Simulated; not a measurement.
# Zr2S2Ge2, PBE: a self-consistent calculation at fixed positions

Program: an electronic-structure code (development build), plane waves with its own PAW datasets. The cell is strained, with displaced atoms. It was generated, and needn't be a real material.

## Input

Lengths are in Å, energies in eV and positions fractional. Keys for the starting density, mixing and convergence are left out.

```yaml
crystal:
  lattice:
    - [3.660627, 0.00092, 0.044874]
    - [0.00092, 3.680328, 0.003515]
    - [0.09924, 0.007774, 8.03656]
  atoms:
    - { symbol: Zr, position: [0.018263, 0.573787, 0.293188] }
    - { symbol: Zr, position: [0.507475, 0.046072, 0.702052] }
    - { symbol: S, position: [0.034651, 0.518641, 0.613352] }
    - { symbol: S, position: [0.486768, 0.015181, 0.403799] }
    - { symbol: Ge, position: [0.96094, 0.048432, 0.021334] }
    - { symbol: Ge, position: [0.485146, 0.466607, 0.010102] }
kpoints:
  mp_grid: { grid: [5, 5, 3], shift: [0.0, 0.5, 0.0] }
magnetization:
  spin_polarized: false
scf:
  occupations: { method: fermi_dirac }
  lower_state_search: "off"
hamiltonian:
  pseudopotentials: { kind: paw }
  xc: pbe
basis:
  ecutwfc: 420
```

## Result

- Free energy: -18767.4882 eV per cell, -3127.9147 eV per atom (its zero depends on the PAW datasets)
- Energy extrapolated to zero smearing: -18767.4712 eV per cell
- Valence electrons: 64
- k-points at the start of the run: 38
- Spin: not polarised

Electrons near each atom are the smooth valence density's integral over a sphere (radii in Å: Zr 1.40, S 1.32, Ge 1.40). The spheres may overlap, only waves up to 11 Å⁻¹ are summed, and the values aren't ionic charges.

| Atom | Electrons |
|---|---|
| Zr 1 | 10.05 |
| Zr 2 | 10.05 |
| S 3 | 5.53 |
| S 4 | 5.58 |
| Ge 5 | 13.19 |
| Ge 6 | 13.18 |

Long-wave Fourier components of the smooth valence density, as its integral over the cell times exp(-iG·r), in electrons:

| h k l | d, Å | Re | Im |
|---|---|---|---|
| 0 0 1 | 8.035 | 11.7 | -2.23 |
| 0 0 2 | 4.017 | 10.6 | -4.97 |
| 0 1 0 | 3.680 | 0.19 | -4.19 |
| 1 0 0 | 3.660 | -0.36 | 0.05 |
| 1 0 1 | 3.362 | -0.33 | -7.26 |
| 0 1 1 | 3.348 | 2.92 | 1.84 |
| 0 1 -1 | 3.344 | -4.59 | -12.7 |
| 1 0 -1 | 3.300 | 0.59 | 11.8 |
| 1 0 2 | 2.739 | -0.51 | 1.71 |
| 0 1 2 | 2.716 | -2.70 | -7.54 |
| 0 1 -2 | 2.711 | 2.49 | -3.13 |
| 0 0 3 | 2.678 | 26.3 | -5.15 |
| 1 0 -2 | 2.673 | -1.68 | 1.17 |
| 1 1 0 | 2.596 | 4.74 | 7.12 |

This state isn't known to be the ground state.
